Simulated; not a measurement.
# Si2Ag2Sr, RPBE: a self-consistent calculation at fixed positions

Program: an electronic-structure code (development build), plane waves with its own PAW datasets. The cell is disordered. It was generated, and needn't be a real material.

## Input

Lengths are in Å, energies in eV and positions fractional. Keys for the starting density, mixing and convergence are left out.

```yaml
crystal:
  lattice:
    - [4.224158, -0.058298, -0.332678]
    - [-0.462529, 5.475926, -0.687365]
    - [0.613902, -1.105517, 4.812706]
  atoms:
    - { symbol: Si, position: [0.299649, 0.32121, 0.87515] }
    - { symbol: Si, position: [0.048373, 0.203327, 0.239584] }
    - { symbol: Ag, position: [0.55977, 0.413009, 0.442587] }
    - { symbol: Ag, position: [0.231428, 0.848182, 0.573454] }
    - { symbol: Sr, position: [0.826684, 0.689936, 0.034142] }
kpoints:
  mp_grid: { grid: [4, 4, 4], shift: [0.0, 0.5, 0.5] }
magnetization:
  spin_polarized: false
scf:
  occupations: { method: fermi_dirac }
  lower_state_search: "off"
hamiltonian:
  pseudopotentials: { kind: paw }
  xc: rpbe
basis:
  ecutwfc: 420
```

## Result

- Free energy: -20023.9544 eV per cell, -4004.7909 eV per atom (its zero depends on the PAW datasets)
- Energy extrapolated to zero smearing: -20023.9225 eV per cell
- Valence electrons: 56
- k-points at the start of the run: 32
- Spin: not polarised

Electrons near each atom are the smooth valence density's integral over a sphere (radii in Å: Si 1.40, Ag 1.40, Sr 1.40). The spheres may overlap, only waves up to 11 Å⁻¹ are summed, and the values aren't ionic charges.

| Atom | Electrons |
|---|---|
| Si 1 | 3.40 |
| Si 2 | 3.40 |
| Ag 3 | 18.28 |
| Ag 4 | 18.05 |
| Sr 5 | 8.23 |

Long-wave Fourier components of the smooth valence density, as its integral over the cell times exp(-iG·r), in electrons:

| h k l | d, Å | Re | Im |
|---|---|---|---|
| 0 1 0 | 5.174 | -7.60 | 6.70 |
| 0 0 1 | 4.660 | -20.4 | -0.66 |
| 0 1 -1 | 4.280 | 9.09 | -7.24 |
| 1 0 0 | 4.221 | -8.02 | -6.49 |
| 1 -1 0 | 3.396 | 3.80 | -22.7 |
| 1 0 1 | 3.162 | 21.0 | 13.5 |
| 1 1 0 | 3.157 | 18.7 | -3.91 |
| 1 -1 1 | 3.135 | 5.63 | 6.46 |
| 1 0 -1 | 3.096 | 3.19 | 7.35 |
| 0 1 1 | 2.985 | -4.81 | 7.02 |
| 1 1 -1 | 2.891 | -27.8 | 3.14 |
| 0 2 -1 | 2.693 | -2.13 | -19.0 |
| 0 2 0 | 2.587 | -2.01 | 17.9 |
| 1 -1 -1 | 2.472 | 3.87 | 18.2 |

This state isn't known to be the ground state.
